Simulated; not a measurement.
# Ag2Al2S3, r2SCAN: a self-consistent calculation at fixed positions

Program: an electronic-structure code (development build), plane waves with its own PAW datasets. The cell is a crystal's, with a point defect. It was generated, and needn't be a real material.

## Input

Lengths are in Å, energies in eV and positions fractional. Keys for the starting density, mixing and convergence are left out.

```yaml
crystal:
  lattice:
    - [5.12999, 2.983195, 0.033803]
    - [-1.654166, 2.886494, 0.032701]
    - [3.393155, 0.122766, 6.516694]
  atoms:
    - { symbol: Ag, position: [0.445513, 0.310321, 0.519753] }
    - { symbol: Ag, position: [0.89063, 0.767252, 0.517456] }
    - { symbol: Al, position: [0.9836, 0.993468, 0.016591] }
    - { symbol: Al, position: [0.463057, 0.454584, 0.995529] }
    - { symbol: S, position: [0.051879, 0.595868, 0.211972] }
    - { symbol: S, position: [0.60084, 0.147529, 0.206325] }
    - { symbol: S, position: [0.919713, 0.449252, 0.858445] }
kpoints:
  mp_grid: { grid: [4, 6, 3], shift: [0.5, 0.0, 0.5] }
magnetization:
  spin_polarized: false
scf:
  occupations: { method: fermi_dirac, width: 0.0143 }
  lower_state_search: "off"
hamiltonian:
  pseudopotentials: { kind: paw }
  xc: r2scan
total_charge: 1
basis:
  ecutwfc: 500
```

## Result

- Free energy: -19014.8046 eV per cell, -2716.4007 eV per atom (its zero depends on the PAW datasets)
- Energy extrapolated to zero smearing: -19014.8036 eV per cell
- Valence electrons: 61
- k-points at the start of the run: 36
- Spin: not polarised

Electrons near each atom are the smooth valence density's integral over a sphere (radii in Å: Ag 1.40, Al 1.40, S 1.32). The spheres may overlap, only waves up to 11 Å⁻¹ are summed, and the values aren't ionic charges.

| Atom | Electrons |
|---|---|
| Ag 1 | 18.18 |
| Ag 2 | 18.23 |
| Al 3 | 3.09 |
| Al 4 | 1.94 |
| S 5 | 5.99 |
| S 6 | 5.84 |
| S 7 | 5.60 |

Long-wave Fourier components of the smooth valence density, as its integral over the cell times exp(-iG·r), in electrons:

| h k l | d, Å | Re | Im |
|---|---|---|---|
| 0 0 1 | 6.515 | -24.4 | -2.12 |
| 1 0 1 | 5.424 | 4.52 | -1.45 |
| 1 0 0 | 5.377 | 2.03 | 8.26 |
| 1 0 2 | 3.524 | -3.48 | 6.52 |
| 1 0 -1 | 3.486 | 5.06 | -4.11 |
| 0 0 2 | 3.257 | 21.4 | -6.38 |
| 0 1 0 | 3.238 | -6.99 | -0.93 |
| 0 1 -1 | 3.208 | 1.41 | 0.26 |
| 2 0 1 | 2.967 | -17.6 | -19.5 |
| 1 1 0 | 2.909 | -8.82 | 25.6 |
| 1 -1 1 | 2.894 | -17.6 | 21.7 |
| 2 0 2 | 2.712 | 9.76 | 18.4 |
| 2 0 0 | 2.688 | 15.2 | 17.3 |
| 1 1 1 | 2.679 | 7.55 | -21.3 |

This state isn't known to be the ground state.
